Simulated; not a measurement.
# Pb2Ga4O8, PBE: a self-consistent calculation at fixed positions

Program: an electronic-structure code (development build), plane waves with its own PAW datasets. The cell is strained, with displaced atoms. It was generated, and needn't be a real material.

## Input

Lengths are in Å, energies in eV and positions fractional. Keys for the starting density, mixing and convergence are left out.

```yaml
crystal:
  lattice:
    - [-8.407565, 0.171235, 0.043536]
    - [-0.026502, 0.018207, 5.02913]
    - [-0.107346, 4.711011, 2.531]
  atoms:
    - { symbol: Pb, position: [0.74747, 0.978768, 0.075134] }
    - { symbol: Pb, position: [0.246875, 0.021388, 0.960596] }
    - { symbol: Ga, position: [0.943937, 0.29408, 0.343737] }
    - { symbol: Ga, position: [0.057481, 0.628243, 0.664306] }
    - { symbol: Ga, position: [0.552008, 0.293762, 0.343951] }
    - { symbol: Ga, position: [0.443806, 0.649034, 0.64823] }
    - { symbol: O, position: [0.935998, 0.623235, 0.368647] }
    - { symbol: O, position: [0.05976, 0.990409, 0.63682] }
    - { symbol: O, position: [0.559766, 0.632297, 0.369451] }
    - { symbol: O, position: [0.442882, 0.999758, 0.625518] }
    - { symbol: O, position: [0.998041, 0.328951, 0.996785] }
    - { symbol: O, position: [0.505517, 0.326374, 0.002289] }
    - { symbol: O, position: [0.746904, 0.120984, 0.382257] }
    - { symbol: O, position: [0.242736, 0.509255, 0.614172] }
kpoints:
  mp_grid: { grid: [2, 4, 4], shift: [0.5, 0.5, 0.5] }
magnetization:
  spin_polarized: false
scf:
  occupations: { method: fermi_dirac }
  lower_state_search: "off"
hamiltonian:
  pseudopotentials: { kind: paw }
  xc: pbe
basis:
  ecutwfc: 420
```

## Result

- Free energy: -43485.7993 eV per cell, -3106.1285 eV per atom (its zero depends on the PAW datasets)
- Energy extrapolated to zero smearing: -43485.7993 eV per cell
- Valence electrons: 128
- k-points at the start of the run: 16
- Spin: not polarised

Electrons near each atom are the smooth valence density's integral over a sphere (radii in Å: Pb 1.40, Ga 1.40, O 0.95). The spheres may overlap, only waves up to 11 Å⁻¹ are summed, and the values aren't ionic charges.

| Atom | Electrons |
|---|---|
| Pb 1 | 12.07 |
| Pb 2 | 11.89 |
| Ga 3 | 13.71 |
| Ga 4 | 14.07 |
| Ga 5 | 13.91 |
| Ga 6 | 13.70 |
| O 7 | 5.79 |
| O 8 | 5.77 |
| O 9 | 5.83 |
| O 10 | 5.87 |
| O 11 | 5.80 |
| O 12 | 5.73 |
| O 13 | 5.84 |
| O 14 | 5.83 |

Long-wave Fourier components of the smooth valence density, as the integral over the cell of the density times exp(-iG·r), in electrons:

| h k l | d, Å | Re | Im |
|---|---|---|---|
| 1 0 0 | 8.402 | 0.00 | 0.16 |
| 0 0 1 | 4.699 | -16.6 | -2.19 |
| 0 1 1 | 4.447 | -3.32 | -11.6 |
| 0 1 0 | 4.421 | -2.53 | -8.98 |
| 2 0 0 | 4.201 | 27.7 | -1.25 |
| 1 0 1 | 4.173 | 32.2 | 1.03 |
| 1 0 -1 | 4.032 | -29.5 | -1.65 |
| 1 1 1 | 3.977 | -8.07 | -5.23 |
| 1 -1 0 | 3.929 | -12.3 | 5.69 |
| 1 1 0 | 3.897 | 9.31 | 4.51 |
| 1 -1 -1 | 3.885 | 9.52 | -5.31 |
| 2 0 1 | 3.197 | -22.0 | 0.49 |
| 2 1 1 | 3.098 | -30.3 | -1.46 |
| 2 0 -1 | 3.071 | -23.9 | -2.60 |

This state isn't known to be the ground state.
